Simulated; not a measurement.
# HgAs2O6, r2SCAN: a self-consistent calculation at fixed positions

Program: an electronic-structure code (development build), plane waves with its own PAW datasets. The cell is strained, with displaced atoms. It was generated, and needn't be a real material.

## Input

Lengths are in Å, energies in eV and positions fractional. Keys for the starting density, mixing and convergence are left out.

```yaml
crystal:
  lattice:
    - [4.750833, -0.061982, 0.028997]
    - [-2.429095, 4.208227, 0.003214]
    - [0.029804, 0.021022, 5.185036]
  atoms:
    - { symbol: Hg, position: [0.005347, 0.024459, 0.006227] }
    - { symbol: As, position: [0.320683, 0.682182, 0.516955] }
    - { symbol: As, position: [0.682767, 0.343709, 0.534384] }
    - { symbol: O, position: [0.349496, 0.978924, 0.316042] }
    - { symbol: O, position: [0.043693, 0.40471, 0.315554] }
    - { symbol: O, position: [0.610008, 0.630816, 0.30316] }
    - { symbol: O, position: [0.000781, 0.623519, 0.678943] }
    - { symbol: O, position: [0.655456, 0.98436, 0.71547] }
    - { symbol: O, position: [0.365889, 0.348059, 0.697076] }
kpoints:
  mp_grid: { grid: [5, 4, 4], shift: [0.0, 0.5, 0.0] }
magnetization:
  spin_polarized: false
scf:
  occupations: { method: fermi_dirac }
  lower_state_search: "off"
hamiltonian:
  pseudopotentials: { kind: paw }
  xc: r2scan
basis:
  ecutwfc: 500
```

## Result

- Free energy: -26960.2519 eV per cell, -2995.5835 eV per atom (its zero depends on the PAW datasets)
- Energy extrapolated to zero smearing: -26960.2518 eV per cell
- Valence electrons: 86
- k-points at the start of the run: 40
- Spin: not polarised

Electrons near each atom are the smooth valence density's integral over a sphere (radii in Å: Hg 1.40, As 1.40, O 0.95). The spheres may overlap, only waves up to 11 Å⁻¹ are summed, and the values aren't ionic charges.

| Atom | Electrons |
|---|---|
| Hg 1 | 18.39 |
| As 2 | 17.34 |
| As 3 | 16.32 |
| O 4 | 5.81 |
| O 5 | 5.89 |
| O 6 | 5.72 |
| O 7 | 6.17 |
| O 8 | 5.78 |
| O 9 | 5.85 |

Long-wave Fourier components of the smooth valence density, as the integral over the cell of the density times exp(-iG·r), in electrons:

| h k l | d, Å | Re | Im |
|---|---|---|---|
| 0 0 1 | 5.185 | -19.6 | 3.43 |
| 0 1 0 | 4.176 | -0.28 | 0.05 |
| 1 -1 0 | 4.175 | -1.10 | 2.13 |
| 1 0 0 | 4.083 | 2.32 | -2.31 |
| 0 1 1 | 3.266 | 27.3 | -4.42 |
| 1 -1 1 | 3.262 | 27.7 | 0.88 |
| 1 -1 -1 | 3.242 | 25.0 | 4.52 |
| 0 1 -1 | 3.239 | 22.4 | -2.67 |
| 1 0 1 | 3.231 | 18.3 | -0.36 |
| 1 0 -1 | 3.186 | 24.6 | 2.34 |
| 0 0 2 | 2.592 | 9.85 | -5.29 |
| 1 -2 0 | 2.429 | 18.5 | 6.75 |
| 1 1 0 | 2.375 | 15.3 | -2.37 |
| 2 -1 0 | 2.375 | 13.6 | 2.45 |

This state isn't known to be the ground state.
